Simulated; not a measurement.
# Pd2O2Ti, r2SCAN +U: a self-consistent calculation at fixed positions

Program: an electronic-structure code (development build), plane waves with its own PAW datasets. The cell is a known structure type with other elements put in, at an estimated volume. It was generated, and needn't be a real material.

## Input

Lengths are in Å, energies in eV and positions fractional. Keys for the starting density, mixing and convergence are left out.

```yaml
crystal:
  lattice:
    - [2.83867009, 0.0, 0.0]
    - [-1.41933555, 2.45836329, 0.0]
    - [-1.41933555, 0.81945477, 7.82065453]
  atoms:
    - { symbol: Pd, position: [0.2137, 0.7863, 0.6411] }
    - { symbol: Pd, position: [0.7863, 0.2137, 0.3589] }
    - { symbol: O, position: [0.3762, 0.6238, 0.1286] }
    - { symbol: O, position: [0.6238, 0.3762, 0.8714] }
    - { symbol: Ti, position: [0.0, 0.0, 0.0] }
kpoints:
  mp_grid: { grid: [7, 7, 3], shift: [0.0, 0.0, 0.5] }
magnetization:
  spin_polarized: true
scf:
  occupations: { method: fermi_dirac }
hamiltonian:
  pseudopotentials: { kind: paw }
  xc: r2scan
  hubbard:
    projectors: all-electron-ortho-atomic
    sites: [{ species: Ti, l: d, u: 7.14, j: 0.69 }]
basis:
  ecutwfc: 500
```

## Result

- Free energy: -17609.5082 eV per cell, -3521.9016 eV per atom (its zero depends on the PAW datasets)
- Energy extrapolated to zero smearing: -17609.4476 eV per cell
- Valence electrons: 60
- k-points at the start of the run: 44
- Spin: collinear
- Total spin moment of the cell: about -0.3 μB

Electrons near each atom are the smooth valence density's integral over a sphere (radii in Å: Pd 1.40, O 0.95, Ti 1.40). The spheres may overlap, only waves up to 11 Å⁻¹ are summed, and the values aren't ionic charges. The spin moments are the program's own, from other spheres that don't overlap.

| Atom | Electrons | Spin moment, μB |
|---|---|---|
| Pd 1 | 17.24 | -0.55 |
| Pd 2 | 17.24 | -0.55 |
| O 3 | 5.94 | -0.05 |
| O 4 | 5.94 | -0.05 |
| Ti 5 | 12.55 | 0.63 |

Eigenvalues of the Hubbard occupation matrices (spin up; spin down):

- Ti 5 3d: 0.11 0.11 0.22 0.25 0.92; 0.08 0.10 0.10 0.22 0.23

Long-wave Fourier components of the smooth valence density, as its integral over the cell times exp(-iG·r), in electrons:

| h k l | d, Å | Re | Im |
|---|---|---|---|
| 0 0 1 | 7.821 | -2.37 | 0.00 |
| 0 0 2 | 3.910 | 2.82 | 0.00 |
| 0 0 3 | 2.607 | 18.6 | 0.00 |
| 1 -1 -1 | 2.445 | 4.94 | 0.00 |
| 0 1 0 | 2.445 | 4.86 | 0.00 |
| 1 0 0 | 2.445 | 4.86 | 0.00 |
| 1 0 -1 | 2.406 | -11.0 | 0.00 |
| 1 -1 0 | 2.406 | -11.0 | 0.00 |
| 0 1 1 | 2.406 | -11.0 | 0.00 |
| 1 -1 -2 | 2.267 | 9.25 | 0.00 |
| 0 1 -1 | 2.267 | 9.12 | 0.00 |
| 1 0 1 | 2.267 | 9.12 | 0.00 |
| 0 1 2 | 2.178 | 25.7 | 0.00 |
| 1 0 -2 | 2.178 | 25.7 | 0.00 |

This state isn't known to be the ground state.
